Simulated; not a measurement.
# PbO6Li8, r2SCAN: a self-consistent calculation at fixed positions

Program: an electronic-structure code (development build), plane waves with its own PAW datasets. The cell is a slab in vacuum. It was generated, and needn't be a real material.

## Input

Lengths are in Å, energies in eV and positions fractional. Keys for the starting density, mixing and convergence are left out.

```yaml
crystal:
  lattice:
    - [6.2532, 0.0, 0.0]
    - [-0.24154, 5.659874, 0.0]
    - [0.0, 0.0, 14.485554]
  atoms:
    - { symbol: Pb, position: [0.015721, 0.974786, 0.033316] }
    - { symbol: O, position: [0.170055, 0.32141, 0.077487] }
    - { symbol: O, position: [0.996126, 0.809003, 0.147114] }
    - { symbol: O, position: [0.828552, 0.280363, 0.278825] }
    - { symbol: O, position: [0.812939, 0.625614, 0.000823] }
    - { symbol: O, position: [0.502291, 0.625862, 0.170499] }
    - { symbol: O, position: [0.665568, 0.114127, 0.066208] }
    - { symbol: Li, position: [0.720506, 0.002876, 0.219872] }
    - { symbol: Li, position: [0.802656, 0.477906, 0.103115] }
    - { symbol: Li, position: [0.067682, 0.194087, 0.197003] }
    - { symbol: Li, position: [0.211402, 0.61592, 0.088796] }
    - { symbol: Li, position: [0.943201, 0.636649, 0.270434] }
    - { symbol: Li, position: [0.444604, 0.272594, 0.127728] }
    - { symbol: Li, position: [0.279873, 0.842723, 0.25102] }
    - { symbol: Li, position: [0.570144, 0.76093, 0.06707] }
kpoints:
  mp_grid: { grid: [3, 3, 1], shift: [0.0, 0.0, 0.0] }
magnetization:
  spin_polarized: false
scf:
  occupations: { method: fermi_dirac }
  lower_state_search: "off"
hamiltonian:
  pseudopotentials: { kind: paw }
  xc: r2scan
basis:
  ecutwfc: 500
```

## Result

- Free energy: -16972.7065 eV per cell, -1131.5138 eV per atom (its zero depends on the PAW datasets)
- Energy extrapolated to zero smearing: -16972.6135 eV per cell
- Valence electrons: 74
- k-points at the start of the run: 5
- Spin: not polarised

Electrons near each atom are the smooth valence density's integral over a sphere (radii in Å: Pb 1.40, O 0.95, Li 1.40). The spheres may overlap, only waves up to 11 Å⁻¹ are summed, and the values aren't ionic charges.

| Atom | Electrons |
|---|---|
| Pb 1 | 12.24 |
| O 2 | 5.64 |
| O 3 | 5.78 |
| O 4 | 5.51 |
| O 5 | 5.49 |
| O 6 | 5.58 |
| O 7 | 5.54 |
| Li 8 | 2.99 |
| Li 9 | 3.65 |
| Li 10 | 3.21 |
| Li 11 | 3.99 |
| Li 12 | 2.68 |
| Li 13 | 3.44 |
| Li 14 | 2.46 |
| Li 15 | 3.87 |

Long-wave Fourier components of the smooth valence density, as its integral over the cell times exp(-iG·r), in electrons:

| h k l | d, Å | Re | Im |
|---|---|---|---|
| 0 0 1 | 14.486 | 46.0 | -41.7 |
| 0 0 2 | 7.243 | 7.96 | -34.1 |
| 1 0 0 | 6.247 | 16.8 | 10.0 |
| 1 0 1 | 5.737 | 15.8 | -2.55 |
| 1 0 -1 | 5.737 | 6.27 | 10.0 |
| 0 1 0 | 5.660 | 4.06 | 3.01 |
| 0 1 1 | 5.272 | 5.15 | 4.70 |
| 0 1 -1 | 5.272 | 5.24 | 4.61 |
| 0 0 3 | 4.829 | 3.85 | -14.5 |
| 1 0 2 | 4.731 | 3.96 | -1.84 |
| 1 0 -2 | 4.731 | 9.00 | 2.35 |
| 0 1 2 | 4.460 | 8.83 | -0.02 |
| 0 1 -2 | 4.460 | 2.57 | 3.96 |
| 1 -1 0 | 4.287 | 7.76 | -0.42 |

This state isn't known to be the ground state.
